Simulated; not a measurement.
# Ga2CaMn2, HSE06: a self-consistent calculation at fixed positions

Program: an electronic-structure code (development build), plane waves with its own PAW datasets. The cell is a known structure type with other elements put in, at an estimated volume. It was generated, and needn't be a real material.

## Input

Lengths are in Å, energies in eV and positions fractional. Keys for the starting density, mixing and convergence are left out.

```yaml
crystal:
  lattice:
    - [0.0, 4.310199, 0.0]
    - [4.310199, 0.0, 0.0]
    - [2.1551, 2.1551, -5.548953]
  atoms:
    - { symbol: Ga, position: [0.38767, 0.38767, 0.22466] }
    - { symbol: Ga, position: [0.61233, 0.61233, 0.77534] }
    - { symbol: Ca, position: [0.0, 0.0, 0.0] }
    - { symbol: Mn, position: [0.75, 0.25, 0.5], spin: 4.5 }
    - { symbol: Mn, position: [0.25, 0.75, 0.5], spin: -4.5 }
kpoints:
  mp_grid: { grid: [5, 5, 3], shift: [0, 0, 0] }
magnetization:
  spin_polarized: true
scf:
  occupations: { method: fermi_dirac, width: 0.0195 }
hamiltonian:
  pseudopotentials: { kind: paw }
  xc: hse06
basis:
  ecutwfc: 420
```

## Result

- Free energy: -17181.8259 eV per cell, -3436.3652 eV per atom (its zero depends on the PAW datasets)
- Energy extrapolated to zero smearing: -17181.8245 eV per cell
- Valence electrons: 66
- k-points at the start of the run: 24
- Spin: collinear
- Total spin moment of the cell: about 0.0 μB

Electrons near each atom are the smooth valence density's integral over a sphere (radii in Å: Ga 1.40, Ca 1.40, Mn 1.40). The spheres may overlap, only waves up to 11 Å⁻¹ are summed, and the values aren't ionic charges. The spin moments are the program's own, from other spheres that don't overlap.

| Atom | Electrons | Spin moment, μB |
|---|---|---|
| Ga 1 | 12.22 | 0.00 |
| Ga 2 | 12.22 | 0.00 |
| Ca 3 | 8.36 | 0.00 |
| Mn 4 | 14.01 | 4.28 |
| Mn 5 | 14.01 | -4.28 |

Long-wave Fourier components of the smooth valence density, as its integral over the cell times exp(-iG·r), in electrons:

| h k l | d, Å | Re | Im |
|---|---|---|---|
| 0 0 1 | 5.549 | -14.7 | 0.00 |
| 0 1 0 | 4.018 | -9.08 | 0.00 |
| 0 1 1 | 4.018 | -9.06 | 0.00 |
| 1 0 0 | 4.018 | -9.08 | 0.00 |
| 1 0 1 | 4.018 | -9.06 | 0.00 |
| 1 1 1 | 3.048 | 3.19 | 0.00 |
| 1 -1 0 | 3.048 | 3.16 | 0.00 |
| 0 1 2 | 2.807 | 14.4 | 0.00 |
| 0 1 -1 | 2.807 | 14.4 | 0.00 |
| 1 0 2 | 2.807 | 14.4 | 0.00 |
| 1 0 -1 | 2.807 | 14.4 | 0.00 |
| 0 0 2 | 2.775 | 8.30 | 0.00 |
| 1 1 0 | 2.671 | 26.7 | 0.00 |
| 1 1 2 | 2.671 | 26.7 | 0.00 |

This state isn't known to be the ground state.
